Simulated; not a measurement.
# K4P4Mn4, r2SCAN +U: a self-consistent calculation at fixed positions

Program: an electronic-structure code (development build), plane waves with its own PAW datasets. The cell is a slab in vacuum. It was generated, and needn't be a real material.

## Input

Lengths are in Å, energies in eV and positions fractional. Keys for the starting density, mixing and convergence are left out.

```yaml
crystal:
  lattice:
    - [4.199914, 0.0, 0.0]
    - [-0.002333, -4.213984, 0.0]
    - [0.0, 0.0, 25.148296]
  atoms:
    - { symbol: K, position: [0.546588, 0.039509, 0.040651] }
    - { symbol: K, position: [0.439699, 0.934083, 0.345054] }
    - { symbol: K, position: [0.942349, 0.52845, 0.254681] }
    - { symbol: K, position: [0.019857, 0.494234, 0.553695] }
    - { symbol: P, position: [0.511934, 0.022567, 0.197862] }
    - { symbol: P, position: [0.461668, 0.015908, 0.491447] }
    - { symbol: P, position: [0.996693, 0.484707, 0.097392] }
    - { symbol: P, position: [0.993642, 0.484525, 0.40358] }
    - { symbol: Mn, position: [0.065671, 0.026339, 0.151862] }
    - { symbol: Mn, position: [0.949562, 0.00444, 0.449893] }
    - { symbol: Mn, position: [0.446657, 0.492754, 0.162194] }
    - { symbol: Mn, position: [0.503683, 0.462312, 0.454213] }
kpoints:
  mp_grid: { grid: [4, 4, 1], shift: [0.0, 0.0, 0.0] }
magnetization:
  spin_polarized: false
scf:
  occupations: { method: methfessel_paxton, width: 0.0873 }
  lower_state_search: "off"
hamiltonian:
  pseudopotentials: { kind: paw }
  xc: r2scan
  hubbard:
    projectors: all-electron-ortho-atomic
    sites: [{ species: Mn, l: d, u_eff: 5.73 }]
basis:
  ecutwfc: 500
```

## Result

- Free energy: -24803.9094 eV per cell, -2066.9924 eV per atom (its zero depends on the PAW datasets)
- Energy extrapolated to zero smearing: -24803.9090 eV per cell
- Valence electrons: 116
- k-points at the start of the run: 10
- Spin: not polarised

Electrons near each atom are the smooth valence density's integral over a sphere (radii in Å: K 1.40, P 1.39, Mn 1.40). The spheres may overlap, only waves up to 11 Å⁻¹ are summed, and the values aren't ionic charges.

| Atom | Electrons |
|---|---|
| K 1 | 7.85 |
| K 2 | 7.88 |
| K 3 | 7.90 |
| K 4 | 7.87 |
| P 5 | 4.92 |
| P 6 | 4.95 |
| P 7 | 4.47 |
| P 8 | 4.67 |
| Mn 9 | 14.57 |
| Mn 10 | 14.63 |
| Mn 11 | 14.56 |
| Mn 12 | 14.70 |

Eigenvalues of the Hubbard occupation matrices (for one spin):

- Mn 9 3d: 0.09 0.11 0.82 0.93 0.96
- Mn 10 3d: 0.07 0.10 0.85 0.92 0.95
- Mn 11 3d: 0.06 0.10 0.84 0.92 0.96
- Mn 12 3d: 0.08 0.10 0.85 0.91 0.96

Long-wave Fourier components of the smooth valence density, as its integral over the cell times exp(-iG·r), in electrons:

| h k l | d, Å | Re | Im |
|---|---|---|---|
| 0 0 1 | 25.148 | -20.4 | -59.9 |
| 0 0 2 | 12.574 | 19.5 | -13.8 |
| 0 0 3 | 8.383 | -43.6 | -27.0 |
| 0 0 4 | 6.287 | -2.44 | 29.8 |
| 0 0 5 | 5.030 | 4.79 | -2.08 |
| 0 1 0 | 4.214 | -0.46 | -5.35 |
| 1 0 0 | 4.200 | -0.56 | -4.28 |
| 0 0 6 | 4.191 | 12.2 | 16.0 |
| 0 1 1 | 4.156 | 6.17 | -2.55 |
| 0 1 -1 | 4.156 | 8.04 | 0.68 |
| 1 0 1 | 4.143 | -10.3 | -1.67 |
| 1 0 -1 | 4.143 | -0.59 | -6.95 |
| 0 1 2 | 3.996 | 0.21 | -0.83 |
| 0 1 -2 | 3.996 | 8.49 | -10.0 |

A later search on this cell and these settings reached a state 4.4 meV per atom lower, so the state above isn't the ground state.
